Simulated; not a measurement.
# Ni2O8Ag4, r2SCAN: a self-consistent calculation at fixed positions

Program: an electronic-structure code (development build), plane waves with its own PAW datasets. The cell is a known structure type with other elements put in, at an estimated volume. It was generated, and needn't be a real material.

## Input

Lengths are in Å, energies in eV and positions fractional. Keys for the starting density, mixing and convergence are left out.

```yaml
crystal:
  lattice:
    - [0.0, 4.55384625, 4.55384625]
    - [4.55384625, 0.0, 4.55384625]
    - [4.55384625, 4.55384625, 0.0]
  atoms:
    - { symbol: Ni, position: [0.0, 0.0, 0.0] }
    - { symbol: Ni, position: [0.25, 0.25, 0.25] }
    - { symbol: O, position: [0.375, 0.375, 0.375] }
    - { symbol: O, position: [0.375, 0.875, 0.875] }
    - { symbol: O, position: [0.375, 0.375, 0.875] }
    - { symbol: O, position: [0.875, 0.375, 0.875] }
    - { symbol: O, position: [0.875, 0.375, 0.375] }
    - { symbol: O, position: [0.875, 0.875, 0.875] }
    - { symbol: O, position: [0.375, 0.875, 0.375] }
    - { symbol: O, position: [0.875, 0.875, 0.375] }
    - { symbol: Ag, position: [0.125, 0.625, 0.625] }
    - { symbol: Ag, position: [0.625, 0.625, 0.125] }
    - { symbol: Ag, position: [0.625, 0.125, 0.625] }
    - { symbol: Ag, position: [0.625, 0.625, 0.625] }
kpoints:
  mp_grid: { grid: [4, 4, 4], shift: [0.0, 0.0, 0.0] }
magnetization:
  spin_polarized: false
scf:
  occupations: { method: tetrahedron }
  lower_state_search: "off"
hamiltonian:
  pseudopotentials: { kind: paw }
  xc: r2scan
basis:
  ecutwfc: 500
```

## Result

- Free energy: -46634.7458 eV per cell, -3331.0533 eV per atom (its zero depends on the PAW datasets)
- Valence electrons: 160
- k-points at the start of the run: 8
- Spin: not polarised

Electrons near each atom are the smooth valence density's integral over a sphere (radii in Å: Ni 1.38, O 0.95, Ag 1.40). The spheres may overlap, only waves up to 11 Å⁻¹ are summed, and the values aren't ionic charges.

| Atom | Electrons |
|---|---|
| Ni 1 | 17.58 |
| Ni 2 | 17.58 |
| O 3 | 5.50 |
| O 4 | 5.50 |
| O 5 | 5.50 |
| O 6 | 5.50 |
| O 7 | 5.50 |
| O 8 | 5.50 |
| O 9 | 5.50 |
| O 10 | 5.50 |
| Ag 11 | 17.96 |
| Ag 12 | 17.96 |
| Ag 13 | 17.96 |
| Ag 14 | 17.96 |

Long-wave Fourier components of the smooth valence density, as its integral over the cell times exp(-iG·r), in electrons:

| h k l | d, Å | Re | Im |
|---|---|---|---|
| 0 0 1 | 5.258 | -6.96 | 6.96 |
| 0 1 0 | 5.258 | -6.96 | 6.96 |
| 1 0 0 | 5.258 | -6.96 | 6.96 |
| 1 1 1 | 5.258 | -6.96 | -6.96 |
| 0 1 -1 | 3.220 | 27.5 | 0.00 |
| 1 0 -1 | 3.220 | 27.5 | 0.00 |
| 1 1 2 | 3.220 | 27.5 | 0.00 |
| 1 2 1 | 3.220 | 27.5 | 0.00 |
| 1 -1 0 | 3.220 | 27.5 | 0.00 |
| 2 1 1 | 3.220 | 27.5 | 0.00 |
| 0 1 2 | 2.746 | 29.5 | 29.5 |
| 0 2 1 | 2.746 | 29.5 | 29.5 |
| 1 0 2 | 2.746 | 29.5 | 29.5 |
| 1 1 -1 | 2.746 | 29.5 | -29.5 |

This state isn't known to be the ground state.
